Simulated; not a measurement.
# FeSi2, a composed functional: a self-consistent calculation at fixed positions

Program: an electronic-structure code (development build), plane waves with its own PAW datasets. The cell matches entry 9015519 of the Crystallography Open Database, at 0.998 times its volume per atom.

## Input

Lengths are in Å, energies in eV and positions fractional. Keys for the starting density, mixing and convergence are left out.

```yaml
crystal:
  lattice:
    - [2.72323977, 0.0, 0.0]
    - [0.0, 2.72323977, 0.0]
    - [0.0, 0.0, 5.19863973]
  atoms:
    - { symbol: Fe, position: [0.5, 0.5, 0.0], spin: 4.0 }
    - { symbol: Si, position: [0.0, 0.0, 0.2713] }
    - { symbol: Si, position: [0.0, 0.0, 0.7287] }
kpoints:
  mp_grid: { grid: [7, 7, 4], shift: [0, 0, 0] }
magnetization:
  spin_polarized: true
scf:
  occupations: { method: fermi_dirac }
hamiltonian:
  pseudopotentials: { kind: paw }
  xc:
    exchange: pbe
    correlation: pbe
    exx: { coeff: 0.46, omega: 0.183 }
basis:
  ecutwfc: 420
```

## Result

- Free energy: -5751.4235 eV per cell, -1917.1412 eV per atom (its zero depends on the PAW datasets)
- Energy extrapolated to zero smearing: -5751.4168 eV per cell
- Valence electrons: 24
- k-points at the start of the run: 30
- Spin: collinear
- Total spin moment of the cell: about 2.0 μB

Electrons near each atom are the smooth valence density's integral over a sphere (radii in Å: Fe 1.40, Si 1.40). The spheres may overlap, only waves up to 11 Å⁻¹ are summed, and the values aren't ionic charges. The spin moments are the program's own, from other spheres that don't overlap.

| Atom | Electrons | Spin moment, μB |
|---|---|---|
| Fe 1 | 16.53 | 2.36 |
| Si 2 | 3.74 | -0.08 |
| Si 3 | 3.74 | -0.08 |

Long-wave Fourier components of the smooth valence density, as its integral over the cell times exp(-iG·r), in electrons:

| h k l | d, Å | Re | Im |
|---|---|---|---|
| 0 0 1 | 5.199 | 13.5 | 0.00 |
| 0 1 0 | 2.723 | -9.31 | 0.00 |
| 1 0 0 | 2.723 | -9.31 | 0.00 |
| 0 0 2 | 2.599 | 9.33 | 0.00 |
| 0 1 1 | 2.412 | -10.1 | 0.00 |
| 0 1 -1 | 2.412 | -10.1 | 0.00 |
| 1 0 1 | 2.412 | -10.1 | 0.00 |
| 1 0 -1 | 2.412 | -10.1 | 0.00 |
| 1 1 0 | 1.926 | 8.00 | 0.00 |
| 1 -1 0 | 1.926 | 8.00 | 0.00 |
| 0 1 2 | 1.880 | -7.65 | 0.00 |
| 0 1 -2 | 1.880 | -7.65 | 0.00 |
| 1 0 2 | 1.880 | -7.65 | 0.00 |
| 1 0 -2 | 1.880 | -7.65 | 0.00 |

This state isn't known to be the ground state.
